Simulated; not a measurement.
# Ni4W, PBE with spin-orbit coupling: a self-consistent calculation at fixed positions

Program: an electronic-structure code (development build), plane waves with its own PAW datasets. The cell matches entry 1523560 of the Crystallography Open Database, at 1.004 times its volume per atom.

## Input

Lengths are in Å, energies in eV and positions fractional. Keys for the starting density, mixing and convergence are left out.

```yaml
crystal:
  lattice:
    - [0.0, 0.0, 3.558379]
    - [2.869338, -2.869338, 1.77919]
    - [2.869338, 2.869338, -1.77919]
  atoms:
    - { symbol: Ni, position: [0.4, 0.8, 0.6] }
    - { symbol: Ni, position: [0.2, 0.4, 0.8] }
    - { symbol: Ni, position: [0.6, 0.2, 0.4] }
    - { symbol: Ni, position: [0.8, 0.6, 0.2] }
    - { symbol: W, position: [0.0, 0.0, 0.0] }
kpoints:
  mp_grid: { grid: [6, 5, 5], shift: [0.0, 0.0, 0.0] }
magnetization:
  noncollinear: true
  spin_orbit: true
scf:
  occupations: { method: fermi_dirac }
hamiltonian:
  pseudopotentials: { kind: paw_fr }
  xc: pbe
basis:
  ecutwfc: 420
```

## Result

- Free energy: -33770.2308 eV per cell, -6754.0462 eV per atom (its zero depends on the PAW datasets)
- Energy extrapolated to zero smearing: -33770.1515 eV per cell
- Valence electrons: 86
- k-points at the start of the run: 76
- Spin: spinor wavefunctions, with every site's spin moment under 0.01 μB

Electrons near each atom are the smooth valence density's integral over a sphere (radii in Å: Ni 1.38, W 1.40). The spheres may overlap, only waves up to 11 Å⁻¹ are summed, and the values aren't ionic charges.

| Atom | Electrons |
|---|---|
| Ni 1 | 18.10 |
| Ni 2 | 18.10 |
| Ni 3 | 18.10 |
| Ni 4 | 18.10 |
| W 5 | 12.68 |

Long-wave Fourier components of the smooth valence density, as its integral over the cell times exp(-iG·r), in electrons:

| h k l | d, Å | Re | Im |
|---|---|---|---|
| 0 0 1 | 4.058 | -5.68 | 0.00 |
| 0 1 0 | 4.058 | -5.68 | 0.00 |
| 1 0 0 | 3.024 | -6.33 | 0.00 |
| 1 0 -1 | 3.024 | -6.33 | 0.00 |
| 1 1 0 | 3.024 | -6.33 | 0.00 |
| 1 1 -1 | 3.024 | -6.33 | 0.00 |
| 0 1 1 | 2.869 | -6.45 | 0.00 |
| 0 1 -1 | 2.869 | -6.45 | 0.00 |
| 1 0 1 | 2.082 | 47.3 | 0.00 |
| 1 0 -2 | 2.082 | -6.60 | 0.00 |
| 1 1 1 | 2.082 | -6.61 | 0.00 |
| 1 1 -2 | 2.082 | 47.3 | 0.00 |
| 1 2 0 | 2.082 | 47.3 | 0.00 |
| 1 2 -1 | 2.082 | -6.60 | 0.00 |

This state isn't known to be the ground state.
